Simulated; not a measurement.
# Mg8O8, r2SCAN +U: a self-consistent calculation at fixed positions

Program: an electronic-structure code (development build), plane waves with its own PAW datasets. The cell is a crystal's, with a point defect. It was generated, and needn't be a real material.

## Input

Lengths are in Å, energies in eV and positions fractional. Keys for the starting density, mixing and convergence are left out.

```yaml
crystal:
  lattice:
    - [0.0, 4.21201243, 4.21201243]
    - [4.21201243, 0.0, 4.21201243]
    - [4.21201243, 4.21201243, 0.0]
  atoms:
    - { symbol: Mg, position: [0.0, 0.0, 0.0] }
    - { symbol: Mg, position: [0.012003933, 0.012003933, 0.487996067] }
    - { symbol: Mg, position: [0.012003933, 0.487996067, 0.012003933] }
    - { symbol: Mg, position: [0.012003933, 0.487996067, 0.487996067] }
    - { symbol: Mg, position: [0.487996067, 0.012003933, 0.012003933] }
    - { symbol: Mg, position: [0.487996067, 0.012003933, 0.487996067] }
    - { symbol: Mg, position: [0.487996067, 0.487996067, 0.012003933] }
    - { symbol: Mg, position: [0.5, 0.5, 0.5] }
    - { symbol: O, position: [0.25, 0.25, 0.25] }
    - { symbol: O, position: [0.25, 0.25, 0.75] }
    - { symbol: O, position: [0.25, 0.75, 0.25] }
    - { symbol: O, position: [0.25, 0.75, 0.75] }
    - { symbol: O, position: [0.75, 0.25, 0.25] }
    - { symbol: O, position: [0.75, 0.25, 0.75] }
    - { symbol: O, position: [0.75, 0.75, 0.25] }
    - { symbol: O, position: [0.75, 0.75, 0.75], spin: 1.0 }
kpoints:
  mp_grid: { grid: [4, 4, 4], shift: [0.0, 0.0, 0.0] }
magnetization:
  spin_polarized: true
scf:
  occupations: { method: fermi_dirac, width: 0.0319 }
hamiltonian:
  pseudopotentials: { kind: paw }
  xc: r2scan
  hubbard:
    projectors: all-electron-ortho-atomic
    sites: [{ species: O, l: p, u_eff: 8.33 }]
basis:
  ecutwfc: 500
total_charge: 1
```

## Result

- Free energy: -19980.8682 eV per cell, -1248.8043 eV per atom (its zero depends on the PAW datasets)
- Energy extrapolated to zero smearing: -19980.8682 eV per cell
- Valence electrons: 127
- k-points at the start of the run: 36 (the crystal's symmetry wasn't imposed)
- Spin: collinear
- Total spin moment of the cell: about 1.0 μB

Electrons near each atom are the smooth valence density's integral over a sphere (radii in Å: Mg 1.40, O 0.95). The spheres may overlap, only waves up to 11 Å⁻¹ are summed, and the values aren't ionic charges. The spin moments are the program's own, from other spheres that don't overlap.

| Atom | Electrons | Spin moment, μB |
|---|---|---|
| Mg 1 | 9.62 | 0.00 |
| Mg 2 | 9.64 | 0.00 |
| Mg 3 | 9.64 | 0.00 |
| Mg 4 | 9.60 | 0.00 |
| Mg 5 | 9.60 | 0.00 |
| Mg 6 | 9.64 | 0.00 |
| Mg 7 | 9.64 | 0.00 |
| Mg 8 | 9.62 | 0.00 |
| O 9 | 5.99 | 0.00 |
| O 10 | 5.90 | 0.01 |
| O 11 | 5.90 | 0.01 |
| O 12 | 5.90 | 0.00 |
| O 13 | 5.90 | 0.00 |
| O 14 | 5.90 | 0.01 |
| O 15 | 5.90 | 0.01 |
| O 16 | 5.55 | 0.84 |

Long-wave Fourier components of the smooth valence density, as its integral over the cell times exp(-iG·r), in electrons:

| h k l | d, Å | Re | Im |
|---|---|---|---|
| 0 0 1 | 4.864 | 0.00 | -4.11 |
| 0 1 0 | 4.864 | 0.00 | -4.11 |
| 1 0 0 | 4.864 | 0.00 | -4.11 |
| 1 1 1 | 4.864 | 0.00 | 4.11 |
| 0 1 1 | 4.212 | 0.12 | 0.00 |
| 1 0 1 | 4.212 | 0.32 | 0.00 |
| 1 1 0 | 4.212 | 0.32 | 0.00 |
| 0 1 -1 | 2.978 | -0.05 | 0.00 |
| 1 0 -1 | 2.978 | 0.10 | 0.00 |
| 1 1 2 | 2.978 | 0.10 | 0.00 |
| 1 2 1 | 2.978 | 0.10 | 0.00 |
| 1 -1 0 | 2.978 | 0.10 | 0.00 |
| 2 1 1 | 2.978 | -0.05 | 0.00 |
| 0 1 2 | 2.540 | 0.00 | -0.92 |

This state isn't known to be the ground state.
